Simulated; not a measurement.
# Ga8N7, r2SCAN: a self-consistent calculation at fixed positions

Program: an electronic-structure code (development build), plane waves with its own PAW datasets. The cell is a crystal's, with a point defect. It was generated, and needn't be a real material.

## Input

Lengths are in Å, energies in eV and positions fractional. Keys for the starting density, mixing and convergence are left out.

```yaml
crystal:
  lattice:
    - [0.0, 4.46640087, 4.46640087]
    - [4.46640087, 0.0, 4.46640087]
    - [4.46640087, 4.46640087, 0.0]
  atoms:
    - { symbol: Ga, position: [0.0, 0.0, 0.0] }
    - { symbol: Ga, position: [0.0, 0.0, 0.5] }
    - { symbol: Ga, position: [0.0, 0.5, 0.0] }
    - { symbol: Ga, position: [0.026458373, 0.491180542, 0.491180542], spin: 0.25 }
    - { symbol: Ga, position: [0.5, 0.0, 0.0] }
    - { symbol: Ga, position: [0.491180542, 0.026458373, 0.491180542], spin: 0.25 }
    - { symbol: Ga, position: [0.491180542, 0.491180542, 0.026458373], spin: 0.25 }
    - { symbol: Ga, position: [0.491180542, 0.491180542, 0.491180542], spin: 0.25 }
    - { symbol: "N", position: [0.125, 0.125, 0.125] }
    - { symbol: "N", position: [0.125, 0.125, 0.625] }
    - { symbol: "N", position: [0.125, 0.625, 0.125] }
    - { symbol: "N", position: [0.125, 0.625, 0.625] }
    - { symbol: "N", position: [0.625, 0.125, 0.125] }
    - { symbol: "N", position: [0.625, 0.125, 0.625] }
    - { symbol: "N", position: [0.625, 0.625, 0.125] }
kpoints:
  mp_grid: { grid: [4, 4, 4], shift: [0.0, 0.0, 0.0] }
magnetization:
  spin_polarized: true
scf:
  occupations: { method: fermi_dirac }
hamiltonian:
  pseudopotentials: { kind: paw }
  xc: r2scan
basis:
  ecutwfc: 500
total_charge: 2
```

## Result

- Free energy: -33043.3621 eV per cell, -2202.8908 eV per atom (its zero depends on the PAW datasets)
- Energy extrapolated to zero smearing: -33043.3325 eV per cell
- Valence electrons: 137
- k-points at the start of the run: 8
- Spin: collinear, with every site's spin moment under 0.01 μB

Electrons near each atom are the smooth valence density's integral over a sphere (radii in Å: Ga 1.40, N 1.02). The spheres may overlap, only waves up to 11 Å⁻¹ are summed, and the values aren't ionic charges.

| Atom | Electrons |
|---|---|
| Ga 1 | 13.01 |
| Ga 2 | 13.01 |
| Ga 3 | 13.01 |
| Ga 4 | 12.77 |
| Ga 5 | 13.01 |
| Ga 6 | 12.77 |
| Ga 7 | 12.77 |
| Ga 8 | 12.77 |
| N 9 | 5.01 |
| N 10 | 5.04 |
| N 11 | 5.04 |
| N 12 | 5.04 |
| N 13 | 5.04 |
| N 14 | 5.04 |
| N 15 | 5.04 |

Long-wave Fourier components of the smooth valence density, as its integral over the cell times exp(-iG·r), in electrons:

| h k l | d, Å | Re | Im |
|---|---|---|---|
| 0 0 1 | 5.157 | 3.23 | -6.96 |
| 0 1 0 | 5.157 | 3.23 | -6.96 |
| 1 0 0 | 5.157 | 3.23 | -6.96 |
| 1 1 1 | 5.157 | -3.23 | -6.96 |
| 0 1 1 | 4.466 | 0.00 | 9.01 |
| 1 0 1 | 4.466 | 0.00 | 9.01 |
| 1 1 0 | 4.466 | 0.00 | 9.01 |
| 0 1 -1 | 3.158 | -3.25 | 0.00 |
| 1 0 -1 | 3.158 | -3.25 | 0.00 |
| 1 1 2 | 3.158 | 3.25 | 0.00 |
| 1 2 1 | 3.158 | 3.25 | 0.00 |
| 1 -1 0 | 3.158 | -3.25 | 0.00 |
| 2 1 1 | 3.158 | 3.25 | 0.00 |
| 0 1 2 | 2.693 | -1.68 | -3.20 |

This state isn't known to be the ground state.
